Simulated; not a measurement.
# Cs2Cl6Au2, r2SCAN: a self-consistent calculation at fixed positions

Program: an electronic-structure code (development build), plane waves with its own PAW datasets. The cell is strained, with displaced atoms. It was generated, and needn't be a real material.

## Input

Lengths are in Å, energies in eV and positions fractional. Keys for the starting density, mixing and convergence are left out.

```yaml
crystal:
  lattice:
    - [9.959549, 0.191822, -0.105784]
    - [0.095911, 4.646942, 0.068259]
    - [-0.052892, 0.068259, 4.873161]
  atoms:
    - { symbol: Cs, position: [0.249879, 0.420588, 0.473786] }
    - { symbol: Cs, position: [0.728731, 0.556201, 0.505464] }
    - { symbol: Cl, position: [0.282105, 0.0013, 0.013977] }
    - { symbol: Cl, position: [0.752504, 0.998231, 0.94918] }
    - { symbol: Cl, position: [0.00167, 0.524873, 0.005154] }
    - { symbol: Cl, position: [0.507787, 0.472236, 0.031781] }
    - { symbol: Cl, position: [0.014379, 0.007821, 0.52542] }
    - { symbol: Cl, position: [0.497965, 0.086551, 0.516582] }
    - { symbol: Au, position: [0.03413, 0.031377, 0.997092] }
    - { symbol: Au, position: [0.493253, 0.913756, 0.049115] }
kpoints:
  mp_grid: { grid: [2, 4, 4], shift: [0.0, 0.5, 0.5] }
magnetization:
  spin_polarized: false
scf:
  occupations: { method: fermi_dirac }
  lower_state_search: "off"
hamiltonian:
  pseudopotentials: { kind: paw }
  xc: r2scan
basis:
  ecutwfc: 500
```

## Result

- Free energy: -44207.2634 eV per cell, -4420.7263 eV per atom (its zero depends on the PAW datasets)
- Energy extrapolated to zero smearing: -44207.2329 eV per cell
- Valence electrons: 98
- k-points at the start of the run: 16
- Spin: not polarised

Electrons near each atom are the smooth valence density's integral over a sphere (radii in Å: Cs 1.40, Cl 1.28, Au 1.40). The spheres may overlap, only waves up to 11 Å⁻¹ are summed, and the values aren't ionic charges.

| Atom | Electrons |
|---|---|
| Cs 1 | 6.77 |
| Cs 2 | 6.74 |
| Cl 3 | 6.56 |
| Cl 4 | 6.25 |
| Cl 5 | 6.40 |
| Cl 6 | 6.63 |
| Cl 7 | 6.35 |
| Cl 8 | 6.36 |
| Au 9 | 18.02 |
| Au 10 | 18.37 |

Long-wave Fourier components of the smooth valence density, as the integral over the cell of the density times exp(-iG·r), in electrons:

| h k l | d, Å | Re | Im |
|---|---|---|---|
| 1 0 0 | 9.952 | -2.67 | -4.90 |
| 2 0 0 | 4.976 | 29.5 | -5.91 |
| 0 0 1 | 4.871 | 29.3 | -3.73 |
| 0 1 0 | 4.643 | 27.9 | 1.06 |
| 1 0 -1 | 4.414 | 3.46 | -9.12 |
| 1 0 1 | 4.337 | -2.71 | 2.78 |
| 1 1 0 | 4.274 | -2.68 | -11.0 |
| 1 -1 0 | 4.144 | 6.20 | 2.19 |
| 2 0 -1 | 3.520 | 23.5 | 2.69 |
| 2 1 0 | 3.465 | 19.6 | 0.69 |
| 2 0 1 | 3.442 | 24.2 | -5.45 |
| 0 1 1 | 3.411 | 24.1 | 6.80 |
| 2 -1 0 | 3.328 | 21.6 | -4.24 |
| 3 0 0 | 3.317 | 0.91 | -10.5 |

This state isn't known to be the ground state.
